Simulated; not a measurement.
# Cs2Ge6, r2SCAN: a self-consistent calculation at fixed positions

Program: an electronic-structure code (development build), plane waves with its own PAW datasets. The cell is a known structure type with other elements put in, at an estimated volume. It was generated, and needn't be a real material.

## Input

Lengths are in Å, energies in eV and positions fractional. Keys for the starting density, mixing and convergence are left out.

```yaml
crystal:
  lattice:
    - [4.328709, 0.0, 0.0]
    - [2.164354, -11.09486, 0.0]
    - [0.0, 0.0, -4.196984]
  atoms:
    - { symbol: Cs, position: [0.4161, 0.1678, 0.75] }
    - { symbol: Cs, position: [0.5839, 0.8322, 0.25] }
    - { symbol: Ge, position: [0.0375, 0.925, 0.75] }
    - { symbol: Ge, position: [0.9625, 0.075, 0.25] }
    - { symbol: Ge, position: [0.8044, 0.3912, 0.75] }
    - { symbol: Ge, position: [0.1956, 0.6088, 0.25] }
    - { symbol: Ge, position: [0.697, 0.606, 0.75] }
    - { symbol: Ge, position: [0.303, 0.394, 0.25] }
kpoints:
  mp_grid: { grid: [4, 2, 4], shift: [0.0, 0.0, 0.5] }
magnetization:
  spin_polarized: false
scf:
  occupations: { method: methfessel_paxton, width: 0.0158 }
  lower_state_search: "off"
hamiltonian:
  pseudopotentials: { kind: paw }
  xc: r2scan
basis:
  ecutwfc: 500
```

## Result

- Free energy: -37183.6217 eV per cell, -4647.9527 eV per atom (its zero depends on the PAW datasets)
- Energy extrapolated to zero smearing: -37183.6217 eV per cell
- Valence electrons: 102
- k-points at the start of the run: 12
- Spin: not polarised

Electrons near each atom are the smooth valence density's integral over a sphere (radii in Å: Cs 1.40, Ge 1.40). The spheres may overlap, only waves up to 11 Å⁻¹ are summed, and the values aren't ionic charges.

| Atom | Electrons |
|---|---|
| Cs 1 | 6.79 |
| Cs 2 | 6.79 |
| Ge 3 | 12.85 |
| Ge 4 | 12.85 |
| Ge 5 | 12.78 |
| Ge 6 | 12.78 |
| Ge 7 | 12.79 |
| Ge 8 | 12.79 |

Long-wave Fourier components of the smooth valence density, as its integral over the cell times exp(-iG·r), in electrons:

| h k l | d, Å | Re | Im |
|---|---|---|---|
| 0 1 0 | 11.095 | -10.0 | 0.00 |
| 0 2 0 | 5.547 | 18.7 | 0.00 |
| 1 0 0 | 4.249 | 13.8 | 0.00 |
| 1 1 0 | 4.249 | 13.8 | 0.00 |
| 0 1 1 | 3.925 | -1.81 | 0.00 |
| 0 1 -1 | 3.925 | 1.81 | 0.00 |
| 1 -1 0 | 3.736 | 16.3 | 0.00 |
| 1 2 0 | 3.736 | 16.3 | 0.00 |
| 0 3 0 | 3.698 | 13.7 | 0.00 |
| 0 2 1 | 3.347 | -10.5 | 0.00 |
| 0 2 -1 | 3.347 | 10.5 | 0.00 |
| 1 3 0 | 3.099 | 12.9 | 0.00 |
| 1 -2 0 | 3.099 | 12.9 | 0.00 |
| 1 0 1 | 2.986 | -28.8 | 0.00 |

This state isn't known to be the ground state.
